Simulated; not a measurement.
# Cs2Sb2O4, BLYP: a self-consistent calculation at fixed positions

Program: an electronic-structure code (development build), plane waves with its own PAW datasets. The cell is strained, with displaced atoms. It was generated, and needn't be a real material.

## Input

Lengths are in Å, energies in eV and positions fractional. Keys for the starting density, mixing and convergence are left out.

```yaml
crystal:
  lattice:
    - [4.317227, 4.93529, 0.084255]
    - [4.244978, -4.875388, 0.110989]
    - [2.999913, 0.034737, -4.77029]
  atoms:
    - { symbol: Cs, position: [0.652653, 0.348117, 0.753621] }
    - { symbol: Cs, position: [0.347373, 0.650573, 0.234837] }
    - { symbol: Sb, position: [0.100343, 0.930583, 0.749074] }
    - { symbol: Sb, position: [0.919667, 0.093965, 0.219876] }
    - { symbol: O, position: [0.761783, 0.853888, 0.750844] }
    - { symbol: O, position: [0.116577, 0.208925, 0.801396] }
    - { symbol: O, position: [0.212132, 0.10136, 0.299331] }
    - { symbol: O, position: [0.840662, 0.759445, 0.221695] }
kpoints:
  mp_grid: { grid: [3, 3, 4], shift: [0.5, 0.5, 0.5] }
magnetization:
  spin_polarized: false
scf:
  occupations: { method: fermi_dirac, width: 0.0274 }
  lower_state_search: "off"
hamiltonian:
  pseudopotentials: { kind: paw }
  xc: blyp
basis:
  ecutwfc: 420
```

## Result

- Free energy: -26659.6244 eV per cell, -3332.4531 eV per atom (its zero depends on the PAW datasets)
- Energy extrapolated to zero smearing: -26659.6244 eV per cell
- Valence electrons: 72
- k-points at the start of the run: 18
- Spin: not polarised

Electrons near each atom are the smooth valence density's integral over a sphere (radii in Å: Cs 1.40, Sb 1.40, O 0.95). The spheres may overlap, only waves up to 11 Å⁻¹ are summed, and the values aren't ionic charges.

| Atom | Electrons |
|---|---|
| Cs 1 | 6.69 |
| Cs 2 | 6.70 |
| Sb 3 | 13.25 |
| Sb 4 | 13.10 |
| O 5 | 5.52 |
| O 6 | 5.75 |
| O 7 | 5.61 |
| O 8 | 5.55 |

Long-wave Fourier components of the smooth valence density, as the integral over the cell of the density times exp(-iG·r), in electrons:

| h k l | d, Å | Re | Im |
|---|---|---|---|
| 1 0 0 | 5.909 | 22.7 | -0.05 |
| 0 1 0 | 5.857 | 24.1 | -0.21 |
| 1 -1 0 | 4.905 | 25.5 | -0.03 |
| 1 0 1 | 4.863 | 3.48 | 1.55 |
| 0 0 1 | 4.837 | 3.84 | 0.29 |
| 0 1 1 | 4.806 | 1.25 | 0.66 |
| 1 1 1 | 4.115 | 2.21 | 0.38 |
| 1 1 0 | 3.676 | 16.2 | -5.55 |
| 1 -1 1 | 3.454 | 15.2 | 3.76 |
| 1 -1 -1 | 3.434 | -12.0 | 2.78 |
| 2 0 1 | 3.177 | 30.5 | 1.36 |
| 1 0 -1 | 3.155 | 0.12 | 2.19 |
| 0 1 -1 | 3.155 | 1.60 | -1.58 |
| 0 2 1 | 3.129 | -29.6 | -0.49 |

This state isn't known to be the ground state.
